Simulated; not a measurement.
# Te4In4Br4, PBE: a self-consistent calculation at fixed positions

Program: an electronic-structure code (development build), plane waves with its own PAW datasets. The cell is a slab in vacuum. It was generated, and needn't be a real material.

## Input

Lengths are in Å, energies in eV and positions fractional. Keys for the starting density, mixing and convergence are left out.

```yaml
crystal:
  lattice:
    - [7.417251, 0.0, 0.0]
    - [3.77845, 10.683668, 0.0]
    - [0.0, 0.0, 22.97264682]
  atoms:
    - { symbol: Te, position: [0.953056, 0.540145, 0.57390441] }
    - { symbol: Te, position: [0.922462, 0.083556, 0.6006367] }
    - { symbol: Te, position: [0.258129, 0.956179, 0.42736954] }
    - { symbol: Te, position: [0.295706, 0.4261, 0.39986984] }
    - { symbol: In, position: [0.930643, 0.455246, 0.45133171] }
    - { symbol: In, position: [0.666125, 0.835368, 0.3993633] }
    - { symbol: In, position: [0.31089, 0.004942, 0.54350968] }
    - { symbol: In, position: [0.581685, 0.6375, 0.59378869] }
    - { symbol: Br, position: [0.84158, 0.264963, 0.45210878] }
    - { symbol: Br, position: [0.852812, 0.836784, 0.49066551] }
    - { symbol: Br, position: [0.423981, 0.22627, 0.53934483] }
    - { symbol: Br, position: [0.375038, 0.657664, 0.50402682] }
kpoints:
  mp_grid: { grid: [3, 2, 1], shift: [0.0, 0.0, 0.0] }
magnetization:
  spin_polarized: false
scf:
  occupations: { method: fermi_dirac }
hamiltonian:
  pseudopotentials: { kind: paw }
  xc: pbe
basis:
  ecutwfc: 420
```

## Result

- Free energy: -61442.5891 eV per cell, -5120.2158 eV per atom (its zero depends on the PAW datasets)
- Energy extrapolated to zero smearing: -61442.3277 eV per cell
- Valence electrons: 144
- k-points at the start of the run: 4
- Spin: not polarised

Electrons near each atom are the smooth valence density's integral over a sphere (radii in Å: Te 1.40, In 1.40, Br 1.40). The spheres may overlap, only waves up to 11 Å⁻¹ are summed, and the values aren't ionic charges.

| Atom | Electrons |
|---|---|
| Te 1 | 14.04 |
| Te 2 | 13.86 |
| Te 3 | 14.01 |
| Te 4 | 13.90 |
| In 5 | 11.34 |
| In 6 | 11.33 |
| In 7 | 11.24 |
| In 8 | 11.39 |
| Br 9 | 6.05 |
| Br 10 | 6.04 |
| Br 11 | 5.93 |
| Br 12 | 6.01 |

Long-wave Fourier components of the smooth valence density, as the integral over the cell of the density times exp(-iG·r), in electrons:

| h k l | d, Å | Re | Im |
|---|---|---|---|
| 0 0 1 | 22.973 | -127 | -1.28 |
| 0 0 2 | 11.486 | 81.5 | 1.89 |
| 0 1 0 | 10.684 | -1.54 | 7.41 |
| 0 1 1 | 9.687 | 1.82 | -4.78 |
| 0 1 -1 | 9.687 | 0.57 | -8.05 |
| 0 1 2 | 7.823 | -0.75 | 1.79 |
| 0 1 -2 | 7.823 | 0.26 | 5.88 |
| 0 0 3 | 7.657 | -26.0 | -1.58 |
| 1 1 0 | 7.021 | -17.0 | -24.4 |
| 1 0 0 | 6.993 | 9.40 | -4.80 |
| 1 1 1 | 6.715 | 23.1 | 32.0 |
| 1 1 -1 | 6.715 | 8.05 | 13.3 |
| 1 0 1 | 6.690 | -19.3 | 12.5 |
| 1 0 -1 | 6.690 | 1.90 | -2.17 |

This state isn't known to be the ground state.
